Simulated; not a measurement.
# NaTe, a composed functional: a self-consistent calculation at fixed positions

Program: an electronic-structure code (development build), plane waves with its own PAW datasets. The cell is a known structure type with other elements put in, at an estimated volume. It was generated, and needn't be a real material.

## Input

Lengths are in Å, energies in eV and positions fractional. Keys for the starting density, mixing and convergence are left out.

```yaml
crystal:
  lattice:
    - [0.0, 3.029482, 3.029482]
    - [3.029482, 0.0, 3.029482]
    - [3.029482, 3.029482, 0.0]
  atoms:
    - { symbol: Na, position: [0.0, 0.0, 0.0] }
    - { symbol: Te, position: [0.25, 0.25, 0.25] }
kpoints:
  mp_grid: { grid: [3, 3, 3], shift: [0, 0, 0] }
magnetization:
  spin_polarized: false
scf:
  occupations: { method: fermi_dirac, width: 0.0749 }
hamiltonian:
  pseudopotentials: { kind: paw }
  xc:
    exchange: pbe
    correlation: pbe
    exx: { coeff: 0.416, omega: 0.313 }
basis:
  ecutwfc: 420
```

## Result

The hybrid ran on the mesh above. Its free energy and density were then corrected to a 5×5×5 mesh, by adding the change that a PBE run showed between the two meshes.

- Free energy: -8473.1032 eV per cell, -4236.5516 eV per atom (its zero depends on the PAW datasets)
- Valence electrons: 25
- k-points at the start of the run: 4
- Spin: not polarised

Electrons near each atom are the smooth valence density's integral over a sphere (radii in Å: Na 1.40, Te 1.40). The spheres may overlap, only waves up to 11 Å⁻¹ are summed, and the values aren't ionic charges.

| Atom | Electrons |
|---|---|
| Na 1 | 8.71 |
| Te 2 | 14.15 |

Long-wave Fourier components of the smooth valence density, as its integral over the cell times exp(-iG·r), in electrons:

| h k l | d, Å | Re | Im |
|---|---|---|---|
| 0 0 1 | 3.498 | 7.02 | -10.6 |
| 0 1 0 | 3.498 | 7.02 | -10.6 |
| 1 0 0 | 3.498 | 7.02 | -10.6 |
| 1 1 1 | 3.498 | 7.02 | 10.6 |
| 0 1 1 | 3.030 | -2.76 | 0.00 |
| 1 0 1 | 3.030 | -2.76 | 0.00 |
| 1 1 0 | 3.030 | -2.76 | 0.00 |
| 1 2 1 | 2.142 | 12.1 | 0.00 |
| 2 1 1 | 2.142 | 12.1 | 0.00 |
| 0 1 -1 | 2.142 | 12.1 | 0.00 |
| 1 0 -1 | 2.142 | 12.1 | 0.00 |
| 1 1 2 | 2.142 | 12.1 | 0.00 |
| 1 -1 0 | 2.142 | 12.1 | 0.00 |
| 0 1 2 | 1.827 | 4.95 | 5.25 |

This state isn't known to be the ground state.
